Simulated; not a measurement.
# Mg2Na2As2, PBE: a self-consistent calculation at fixed positions

Program: an electronic-structure code (development build), plane waves with its own PAW datasets. The cell matches entry 9008321 of the Crystallography Open Database, at 1.005 times its volume per atom.

## Input

Lengths are in Å, energies in eV and positions fractional. Keys for the starting density, mixing and convergence are left out.

```yaml
crystal:
  lattice:
    - [4.429775, 0.0, 0.0]
    - [0.0, 4.429775, 0.0]
    - [0.0, 0.0, 7.15055]
  atoms:
    - { symbol: Mg, position: [0.0, 0.0, 0.0] }
    - { symbol: Mg, position: [0.5, 0.5, 0.0] }
    - { symbol: Na, position: [0.5, 0.0, 0.6539] }
    - { symbol: Na, position: [0.0, 0.5, 0.3461] }
    - { symbol: As, position: [0.5, 0.0, 0.2234] }
    - { symbol: As, position: [0.0, 0.5, 0.7766] }
kpoints:
  mp_grid: { grid: [4, 4, 3], shift: [0.5, 0.5, 0.5] }
magnetization:
  spin_polarized: false
scf:
  occupations: { method: fermi_dirac }
  lower_state_search: "off"
hamiltonian:
  pseudopotentials: { kind: paw }
  xc: pbe
basis:
  ecutwfc: 420
```

## Result

- Free energy: -16536.5675 eV per cell, -2756.0946 eV per atom (its zero depends on the PAW datasets)
- Energy extrapolated to zero smearing: -16536.5674 eV per cell
- Valence electrons: 68
- k-points at the start of the run: 6
- Spin: not polarised

Electrons near each atom are the smooth valence density's integral over a sphere (radii in Å: Mg 1.40, Na 1.40, As 1.40). The spheres may overlap, only waves up to 11 Å⁻¹ are summed, and the values aren't ionic charges.

| Atom | Electrons |
|---|---|
| Mg 1 | 9.01 |
| Mg 2 | 9.01 |
| Na 3 | 8.23 |
| Na 4 | 8.23 |
| As 5 | 14.09 |
| As 6 | 14.09 |

Long-wave Fourier components of the smooth valence density, as its integral over the cell times exp(-iG·r), in electrons:

| h k l | d, Å | Re | Im |
|---|---|---|---|
| 0 0 1 | 7.151 | 13.5 | 0.00 |
| 0 1 1 | 3.766 | 0.00 | -11.0 |
| 0 1 -1 | 3.766 | 0.00 | 11.0 |
| 1 0 1 | 3.766 | 0.00 | 11.0 |
| 1 0 -1 | 3.766 | 0.00 | -11.0 |
| 0 0 2 | 3.575 | -11.1 | 0.00 |
| 1 1 0 | 3.132 | -19.9 | 0.00 |
| 1 -1 0 | 3.132 | -19.9 | 0.00 |
| 1 1 1 | 2.869 | 18.0 | 0.00 |
| 1 1 -1 | 2.869 | 18.0 | 0.00 |
| 1 -1 1 | 2.869 | 18.0 | 0.00 |
| 1 -1 -1 | 2.869 | 18.0 | 0.00 |
| 0 1 2 | 2.782 | 0.00 | -18.4 |
| 0 1 -2 | 2.782 | 0.00 | 18.4 |

This state isn't known to be the ground state.
